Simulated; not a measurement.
# Na2MgC2O6, PBE: a self-consistent calculation at fixed positions

Program: an electronic-structure code (development build), plane waves with its own PAW datasets. The cell is disordered. It was generated, and needn't be a real material.

## Input

Lengths are in Å, energies in eV and positions fractional. Keys for the starting density, mixing and convergence are left out.

```yaml
crystal:
  lattice:
    - [4.659644, 0.306754, -0.365224]
    - [-0.21368, 5.265851, 0.871916]
    - [-0.144952, 0.285155, 5.225451]
  atoms:
    - { symbol: Na, position: [0.62697, 0.184002, 0.464949] }
    - { symbol: Na, position: [0.597718, 0.713099, 0.071617] }
    - { symbol: Mg, position: [0.117055, 0.920934, 0.301548] }
    - { symbol: C, position: [0.225997, 0.363739, 0.098237] }
    - { symbol: C, position: [0.848255, 0.401458, 0.860009] }
    - { symbol: O, position: [0.248673, 0.945231, 0.723037] }
    - { symbol: O, position: [0.917006, 0.053982, 0.883623] }
    - { symbol: O, position: [0.318698, 0.571274, 0.603302] }
    - { symbol: O, position: [0.070093, 0.678542, 0.906587] }
    - { symbol: O, position: [0.04381, 0.491137, 0.344435] }
    - { symbol: O, position: [0.445786, 0.170307, 0.931059] }
kpoints:
  mp_grid: { grid: [4, 4, 4], shift: [0.0, 0.5, 0.5] }
magnetization:
  spin_polarized: false
scf:
  occupations: { method: cold, width: 0.1543 }
  lower_state_search: "off"
hamiltonian:
  pseudopotentials: { kind: paw }
  xc: pbe
basis:
  ecutwfc: 420
```

## Result

- Free energy: -8779.5372 eV per cell, -798.1397 eV per atom (its zero depends on the PAW datasets)
- Energy extrapolated to zero smearing: -8779.5349 eV per cell
- Valence electrons: 72
- k-points at the start of the run: 32
- Spin: not polarised

Electrons near each atom are the smooth valence density's integral over a sphere (radii in Å: Na 1.40, Mg 1.40, C 1.06, O 0.95). The spheres may overlap, only waves up to 11 Å⁻¹ are summed, and the values aren't ionic charges.

| Atom | Electrons |
|---|---|
| Na 1 | 8.30 |
| Na 2 | 8.40 |
| Mg 3 | 8.90 |
| C 4 | 3.31 |
| C 5 | 3.13 |
| O 6 | 5.35 |
| O 7 | 5.43 |
| O 8 | 5.32 |
| O 9 | 5.41 |
| O 10 | 5.40 |
| O 11 | 5.35 |

Long-wave Fourier components of the smooth valence density, as the integral over the cell of the density times exp(-iG·r), in electrons:

| h k l | d, Å | Re | Im |
|---|---|---|---|
| 0 1 0 | 5.210 | 4.12 | 2.29 |
| 0 0 1 | 5.080 | 6.52 | 0.58 |
| 1 0 0 | 4.657 | 3.89 | -9.09 |
| 0 1 1 | 4.119 | 2.64 | 7.71 |
| 1 0 -1 | 3.632 | -0.63 | 6.05 |
| 1 1 0 | 3.535 | 6.97 | 5.38 |
| 1 -1 0 | 3.413 | -6.82 | -6.07 |
| 0 1 -1 | 3.293 | -2.00 | 3.89 |
| 1 0 1 | 3.263 | 1.86 | 0.72 |
| 1 -1 -1 | 3.179 | 11.0 | 5.79 |
| 1 1 1 | 2.999 | -10.3 | -2.86 |
| 1 1 -1 | 2.813 | -6.73 | -9.76 |
| 0 2 0 | 2.605 | 1.92 | -7.52 |
| 1 -1 1 | 2.580 | 10.1 | -1.10 |

This state isn't known to be the ground state.
